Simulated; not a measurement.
# Ir4Er4Si4, PBE: a self-consistent calculation at fixed positions

Program: an electronic-structure code (development build), plane waves with its own PAW datasets. The cell matches entry 1535244 of the Crystallography Open Database, at 0.985 times its volume per atom.

## Input

Lengths are in Å, energies in eV and positions fractional. Keys for the starting density, mixing and convergence are left out.

```yaml
crystal:
  lattice:
    - [6.701149, 0.0, 0.0]
    - [0.0, 4.140701, 0.0]
    - [0.0, 0.0, 7.412661]
  atoms:
    - { symbol: Ir, position: [0.34306, 0.25, 0.436] }
    - { symbol: Ir, position: [0.15694, 0.75, 0.936] }
    - { symbol: Ir, position: [0.84306, 0.25, 0.064] }
    - { symbol: Ir, position: [0.65694, 0.75, 0.564] }
    - { symbol: Er, position: [0.99364, 0.25, 0.68644] }
    - { symbol: Er, position: [0.50636, 0.75, 0.18644] }
    - { symbol: Er, position: [0.49364, 0.25, 0.81356] }
    - { symbol: Er, position: [0.00636, 0.75, 0.31356] }
    - { symbol: Si, position: [0.2053, 0.25, 0.1129] }
    - { symbol: Si, position: [0.2947, 0.75, 0.6129] }
    - { symbol: Si, position: [0.7053, 0.25, 0.3871] }
    - { symbol: Si, position: [0.7947, 0.75, 0.8871] }
kpoints:
  mp_grid: { grid: [3, 4, 3], shift: [0.0, 0.0, 0.0] }
magnetization:
  spin_polarized: false
scf:
  occupations: { method: fermi_dirac }
  lower_state_search: "off"
hamiltonian:
  pseudopotentials: { kind: paw }
  xc: pbe
basis:
  ecutwfc: 420
```

## Result

- Free energy: -98639.8705 eV per cell, -8219.9892 eV per atom (its zero depends on the PAW datasets)
- Energy extrapolated to zero smearing: -98638.7915 eV per cell
- Valence electrons: 172
- k-points at the start of the run: 12
- Spin: not polarised

Electrons near each atom are the smooth valence density's integral over a sphere (radii in Å: Ir 1.40, Er 1.40, Si 1.40). The spheres may overlap, only waves up to 11 Å⁻¹ are summed, and the values aren't ionic charges.

| Atom | Electrons |
|---|---|
| Ir 1 | 16.17 |
| Ir 2 | 16.17 |
| Ir 3 | 16.17 |
| Ir 4 | 16.17 |
| Er 5 | 20.18 |
| Er 6 | 20.18 |
| Er 7 | 20.18 |
| Er 8 | 20.18 |
| Si 9 | 3.79 |
| Si 10 | 3.79 |
| Si 11 | 3.79 |
| Si 12 | 3.79 |

Long-wave Fourier components of the smooth valence density, as its integral over the cell times exp(-iG·r), in electrons:

| h k l | d, Å | Re | Im |
|---|---|---|---|
| 1 0 1 | 4.971 | 1.60 | 0.00 |
| 1 0 -1 | 4.971 | 1.60 | 0.00 |
| 0 0 2 | 3.706 | -11.9 | 0.00 |
| 0 1 1 | 3.615 | 37.1 | 0.00 |
| 0 1 -1 | 3.615 | -37.1 | 0.00 |
| 2 0 0 | 3.351 | 39.8 | 0.00 |
| 1 0 2 | 3.243 | 22.5 | 0.00 |
| 1 0 -2 | 3.243 | -22.5 | 0.00 |
| 1 1 1 | 3.182 | 27.8 | 0.00 |
| 1 1 -1 | 3.182 | 27.8 | 0.00 |
| 1 -1 1 | 3.182 | -27.8 | 0.00 |
| 1 -1 -1 | 3.182 | -27.8 | 0.00 |
| 2 0 1 | 3.053 | 8.65 | 0.00 |
| 2 0 -1 | 3.053 | -8.65 | 0.00 |

This state isn't known to be the ground state.
